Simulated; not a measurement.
# Si2Yb, PBE: a self-consistent calculation at fixed positions

Program: an electronic-structure code (development build), plane waves with its own PAW datasets. The cell is a known structure type with other elements put in, then strained and with its atoms displaced. It was generated, and needn't be a real material.

## Input

Lengths are in Å, energies in eV and positions fractional. Keys for the starting density, mixing and convergence are left out.

```yaml
crystal:
  lattice:
    - [3.831202, 0.001733, 0.017927]
    - [-1.9141, 3.307449, -0.01144]
    - [0.019365, -0.003089, 4.114546]
  atoms:
    - { symbol: Si, position: [0.30538, 0.634234, 0.498235] }
    - { symbol: Si, position: [0.685592, 0.324505, 0.526396] }
    - { symbol: Yb, position: [0.041013, 0.998596, 0.997644] }
kpoints:
  mp_grid: { grid: [5, 5, 5], shift: [0.0, 0.5, 0.5] }
magnetization:
  spin_polarized: false
scf:
  occupations: { method: fermi_dirac }
  lower_state_search: "off"
hamiltonian:
  pseudopotentials: { kind: paw }
  xc: pbe
basis:
  ecutwfc: 420
```

## Result

- Free energy: -15067.4808 eV per cell, -5022.4936 eV per atom (its zero depends on the PAW datasets)
- Energy extrapolated to zero smearing: -15067.4578 eV per cell
- Valence electrons: 32
- k-points at the start of the run: 63
- Spin: not polarised

Electrons near each atom are the smooth valence density's integral over a sphere (radii in Å: Si 1.40, Yb 1.40). The spheres may overlap, only waves up to 11 Å⁻¹ are summed, and the values aren't ionic charges.

| Atom | Electrons |
|---|---|
| Si 1 | 3.96 |
| Si 2 | 3.96 |
| Yb 3 | 22.19 |

Long-wave Fourier components of the smooth valence density, as its integral over the cell times exp(-iG·r), in electrons:

| h k l | d, Å | Re | Im |
|---|---|---|---|
| 0 0 1 | 4.114 | 15.1 | 0.61 |
| 1 0 0 | 3.317 | 15.8 | -4.49 |
| 1 -1 0 | 3.314 | 15.1 | -4.42 |
| 0 1 0 | 3.308 | 15.7 | -0.07 |
| 1 -1 1 | 2.592 | 15.3 | -3.86 |
| 1 0 1 | 2.592 | 14.8 | -3.60 |
| 0 1 -1 | 2.580 | 15.5 | 0.04 |
| 0 1 1 | 2.576 | 15.7 | 0.40 |
| 1 0 -1 | 2.573 | 14.8 | -3.93 |
| 1 -1 -1 | 2.570 | 14.8 | -4.12 |
| 0 0 2 | 2.057 | 12.4 | 0.32 |
| 2 -1 0 | 1.915 | 9.67 | -5.66 |
| 1 1 0 | 1.912 | 10.8 | -2.80 |
| 1 -2 0 | 1.911 | 10.7 | -3.04 |

This state isn't known to be the ground state.
